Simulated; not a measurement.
# ClO6Ba2, r2SCAN: a self-consistent calculation at fixed positions

Program: an electronic-structure code (development build), plane waves with its own PAW datasets. The cell is a crystal's, with a point defect. It was generated, and needn't be a real material.

## Input

Lengths are in Å, energies in eV and positions fractional. Keys for the starting density, mixing and convergence are left out.

```yaml
crystal:
  lattice:
    - [0.029398, 4.238166, 4.244046]
    - [4.29671, -0.007904, 4.281347]
    - [4.247378, 4.226136, 0.041428]
  atoms:
    - { symbol: Cl, position: [0.022543, 0.999404, 0.98025] }
    - { symbol: O, position: [0.760567, 0.235705, 0.234003] }
    - { symbol: O, position: [0.238932, 0.767275, 0.263717] }
    - { symbol: O, position: [0.241038, 0.756334, 0.742221] }
    - { symbol: O, position: [0.764713, 0.225072, 0.762168] }
    - { symbol: O, position: [0.246456, 0.265539, 0.727622] }
    - { symbol: O, position: [0.768718, 0.723792, 0.25998] }
    - { symbol: Ba, position: [0.267688, 0.237173, 0.231189] }
    - { symbol: Ba, position: [0.736907, 0.758054, 0.741744] }
kpoints:
  mp_grid: { grid: [4, 4, 4], shift: [0.5, 0.5, 0.5] }
magnetization:
  spin_polarized: false
scf:
  occupations: { method: fermi_dirac, width: 0.041 }
  lower_state_search: "off"
hamiltonian:
  pseudopotentials: { kind: paw }
  xc: r2scan
total_charge: 1
basis:
  ecutwfc: 500
```

## Result

- Free energy: -16417.4718 eV per cell, -1824.1635 eV per atom (its zero depends on the PAW datasets)
- Energy extrapolated to zero smearing: -16417.4278 eV per cell
- Valence electrons: 62
- k-points at the start of the run: 32
- Spin: not polarised

Electrons near each atom are the smooth valence density's integral over a sphere (radii in Å: Cl 1.28, O 0.95, Ba 1.40). The spheres may overlap, only waves up to 11 Å⁻¹ are summed, and the values aren't ionic charges.

| Atom | Electrons |
|---|---|
| Cl 1 | 5.96 |
| O 2 | 5.30 |
| O 3 | 5.29 |
| O 4 | 5.31 |
| O 5 | 5.32 |
| O 6 | 5.30 |
| O 7 | 5.26 |
| Ba 8 | 7.26 |
| Ba 9 | 7.26 |

Long-wave Fourier components of the smooth valence density, as its integral over the cell times exp(-iG·r), in electrons:

| h k l | d, Å | Re | Im |
|---|---|---|---|
| 0 1 0 | 4.938 | 6.54 | 0.02 |
| 1 1 1 | 4.926 | 5.11 | 0.01 |
| 1 0 0 | 4.881 | 6.00 | -0.72 |
| 0 0 1 | 4.862 | 4.46 | 0.62 |
| 0 1 1 | 4.257 | 3.74 | -1.39 |
| 1 1 0 | 4.241 | 3.71 | -0.15 |
| 1 0 1 | 4.236 | 3.69 | 0.73 |
| 1 2 1 | 3.033 | 1.21 | -1.27 |
| 1 -1 0 | 3.010 | 1.15 | -0.79 |
| 2 1 1 | 2.999 | 1.12 | 1.66 |
| 0 1 -1 | 2.996 | 1.41 | -2.14 |
| 1 1 2 | 2.996 | 1.11 | 1.88 |
| 1 0 -1 | 2.977 | 0.91 | 0.56 |
| 0 2 1 | 2.581 | 1.24 | -0.16 |

This state isn't known to be the ground state.
